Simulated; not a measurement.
# NaS2, PBE: a self-consistent calculation at fixed positions

Program: an electronic-structure code (development build), plane waves with its own PAW datasets. The cell is a crystal's, with a point defect. It was generated, and needn't be a real material.

## Input

Lengths are in Å, energies in eV and positions fractional. Keys for the starting density, mixing and convergence are left out.

```yaml
crystal:
  lattice:
    - [3.53208, 0.142596, 0.113559]
    - [-1.642548, 2.907814, -0.063466]
    - [-1.518744, 0.907724, 6.647705]
  atoms:
    - { symbol: Na, position: [0.461847, 0.489675, 0.491148] }
    - { symbol: S, position: [0.276906, 0.752479, 0.800011] }
    - { symbol: S, position: [0.703993, 0.286573, 0.180484] }
kpoints:
  mp_grid: { grid: [6, 6, 3], shift: [0.0, 0.0, 0.5] }
magnetization:
  spin_polarized: false
scf:
  occupations: { method: fermi_dirac }
  lower_state_search: "off"
hamiltonian:
  pseudopotentials: { kind: paw }
  xc: pbe
basis:
  ecutwfc: 420
```

## Result

- Free energy: -3288.9190 eV per cell, -1096.3063 eV per atom (its zero depends on the PAW datasets)
- Energy extrapolated to zero smearing: -3288.8293 eV per cell
- Valence electrons: 21
- k-points at the start of the run: 56
- Spin: not polarised

Electrons near each atom are the smooth valence density's integral over a sphere (radii in Å: Na 1.40, S 1.32). The spheres may overlap, only waves up to 11 Å⁻¹ are summed, and the values aren't ionic charges.

| Atom | Electrons |
|---|---|
| Na 1 | 8.34 |
| S 2 | 4.86 |
| S 3 | 4.85 |

Long-wave Fourier components of the smooth valence density, as its integral over the cell times exp(-iG·r), in electrons:

| h k l | d, Å | Re | Im |
|---|---|---|---|
| 0 0 1 | 6.697 | -4.46 | -0.23 |
| 0 0 2 | 3.348 | 2.46 | 0.22 |
| 1 0 0 | 3.130 | -7.80 | -1.69 |
| 1 0 -1 | 2.955 | 1.68 | 1.22 |
| 0 1 0 | 2.943 | -7.09 | -0.37 |
| 1 -1 -1 | 2.871 | -6.63 | -0.79 |
| 1 -1 0 | 2.851 | 2.12 | 0.34 |
| 0 1 1 | 2.843 | 2.03 | 1.06 |
| 1 0 1 | 2.728 | 9.56 | 2.28 |
| 0 1 -1 | 2.567 | 9.40 | -0.54 |
| 1 -1 -2 | 2.467 | 9.07 | 0.57 |
| 1 -1 1 | 2.431 | -7.82 | -1.86 |
| 1 0 -2 | 2.415 | -7.38 | -0.68 |
| 0 1 2 | 2.380 | -7.59 | -1.05 |

This state isn't known to be the ground state.
